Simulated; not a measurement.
# NaBiF3, a composed functional: a self-consistent calculation at fixed positions

Program: an electronic-structure code (development build), plane waves with its own PAW datasets. The cell is a known structure type with other elements put in, then strained and with its atoms displaced. It was generated, and needn't be a real material.

## Input

Lengths are in Å, energies in eV and positions fractional. Keys for the starting density, mixing and convergence are left out.

```yaml
crystal:
  lattice:
    - [4.007368, 0.007573, -0.066847]
    - [0.007573, 3.975765, 0.022557]
    - [-0.066847, 0.022557, 3.934747]
  atoms:
    - { symbol: Na, position: [0.497154, 0.484716, 0.494701] }
    - { symbol: Bi, position: [0.985509, 0.056333, 0.042402] }
    - { symbol: F, position: [0.543241, 0.978601, 0.015304] }
    - { symbol: F, position: [0.977666, 0.521875, 0.971591] }
    - { symbol: F, position: [0.016704, 0.011241, 0.538924] }
kpoints:
  mp_grid: { grid: [5, 5, 5], shift: [0.0, 0.5, 0.5] }
magnetization:
  spin_polarized: false
scf:
  occupations: { method: fermi_dirac }
  lower_state_search: "off"
hamiltonian:
  pseudopotentials: { kind: paw }
  xc:
    exchange: { pbe: { weight: 1.0, kappa: 0.843, mu: 0.1983 } }
    correlation: pbesol
basis:
  ecutwfc: 420
```

## Result

- Free energy: -16280.9540 eV per cell, -3256.1908 eV per atom (its zero depends on the PAW datasets)
- Energy extrapolated to zero smearing: -16280.9245 eV per cell
- Valence electrons: 45
- k-points at the start of the run: 63
- Spin: not polarised

Electrons near each atom are the smooth valence density's integral over a sphere (radii in Å: Na 1.40, Bi 1.40, F 0.96). The spheres may overlap, only waves up to 11 Å⁻¹ are summed, and the values aren't ionic charges.

| Atom | Electrons |
|---|---|
| Na 1 | 8.38 |
| Bi 2 | 14.08 |
| F 3 | 6.93 |
| F 4 | 6.91 |
| F 5 | 6.91 |

Long-wave Fourier components of the smooth valence density, as its integral over the cell times exp(-iG·r), in electrons:

| h k l | d, Å | Re | Im |
|---|---|---|---|
| 1 0 0 | 4.006 | 8.87 | 2.55 |
| 0 1 0 | 3.975 | 8.11 | -2.95 |
| 0 0 1 | 3.933 | 8.38 | -0.95 |
| 1 0 -1 | 2.855 | 8.36 | 2.44 |
| 1 1 0 | 2.828 | 8.25 | -1.47 |
| 1 -1 0 | 2.816 | 8.50 | 3.03 |
| 0 1 1 | 2.812 | 7.37 | -1.83 |
| 0 1 -1 | 2.780 | 8.67 | 1.72 |
| 1 0 1 | 2.760 | 8.65 | 4.27 |
| 1 -1 -1 | 2.325 | -14.9 | 4.38 |
| 1 1 -1 | 2.313 | -13.8 | 0.20 |
| 1 1 1 | 2.279 | -14.0 | -1.63 |
| 1 -1 1 | 2.256 | -12.6 | 2.59 |
| 2 0 0 | 2.003 | 21.0 | -0.89 |

This state isn't known to be the ground state.
